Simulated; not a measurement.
# AgCl, PBE: a self-consistent calculation at fixed positions

Program: an electronic-structure code (development build), plane waves with its own PAW datasets. The cell is strained, with displaced atoms. It was generated, and needn't be a real material.

## Input

Lengths are in Å, energies in eV and positions fractional. Keys for the starting density, mixing and convergence are left out.

```yaml
crystal:
  lattice:
    - [-0.024811, 2.759646, 2.823968]
    - [2.757192, -0.020883, 2.82004]
    - [2.805593, 2.804119, -0.069284]
  atoms:
    - { symbol: Ag, position: [0.47478, 0.539171, 0.474966] }
    - { symbol: Cl, position: [0.005678, 0.965878, 0.047623] }
kpoints:
  mp_grid: { grid: [6, 6, 5], shift: [0.0, 0.5, 0.5] }
magnetization:
  spin_polarized: false
scf:
  occupations: { method: fermi_dirac }
  lower_state_search: "off"
hamiltonian:
  pseudopotentials: { kind: paw }
  xc: pbe
basis:
  ecutwfc: 420
```

## Result

- Free energy: -8670.8391 eV per cell, -4335.4196 eV per atom (its zero depends on the PAW datasets)
- Energy extrapolated to zero smearing: -8670.8391 eV per cell
- Valence electrons: 26
- k-points at the start of the run: 90
- Spin: not polarised

Electrons near each atom are the smooth valence density's integral over a sphere (radii in Å: Ag 1.40, Cl 1.28). The spheres may overlap, only waves up to 11 Å⁻¹ are summed, and the values aren't ionic charges.

| Atom | Electrons |
|---|---|
| Ag 1 | 17.87 |
| Cl 2 | 6.20 |

Long-wave Fourier components of the smooth valence density, as its integral over the cell times exp(-iG·r), in electrons:

| h k l | d, Å | Re | Im |
|---|---|---|---|
| 0 0 1 | 3.311 | -9.54 | -3.30 |
| 1 0 0 | 3.242 | -9.29 | -2.25 |
| 0 1 0 | 3.236 | -9.14 | 4.08 |
| 1 1 1 | 3.205 | -9.41 | -1.39 |
| 1 1 0 | 2.855 | 15.4 | -0.50 |
| 0 1 1 | 2.793 | 15.1 | -1.33 |
| 1 0 1 | 2.792 | 14.4 | 2.72 |
| 1 0 -1 | 2.023 | 9.98 | 0.38 |
| 0 1 -1 | 2.019 | 9.13 | -2.68 |
| 1 1 2 | 1.982 | 9.37 | 1.34 |
| 2 1 1 | 1.974 | 9.40 | 1.68 |
| 1 2 1 | 1.971 | 9.46 | -1.34 |
| 1 -1 0 | 1.967 | 8.86 | 2.94 |
| 1 1 -1 | 1.740 | -5.98 | 2.00 |

This state isn't known to be the ground state.
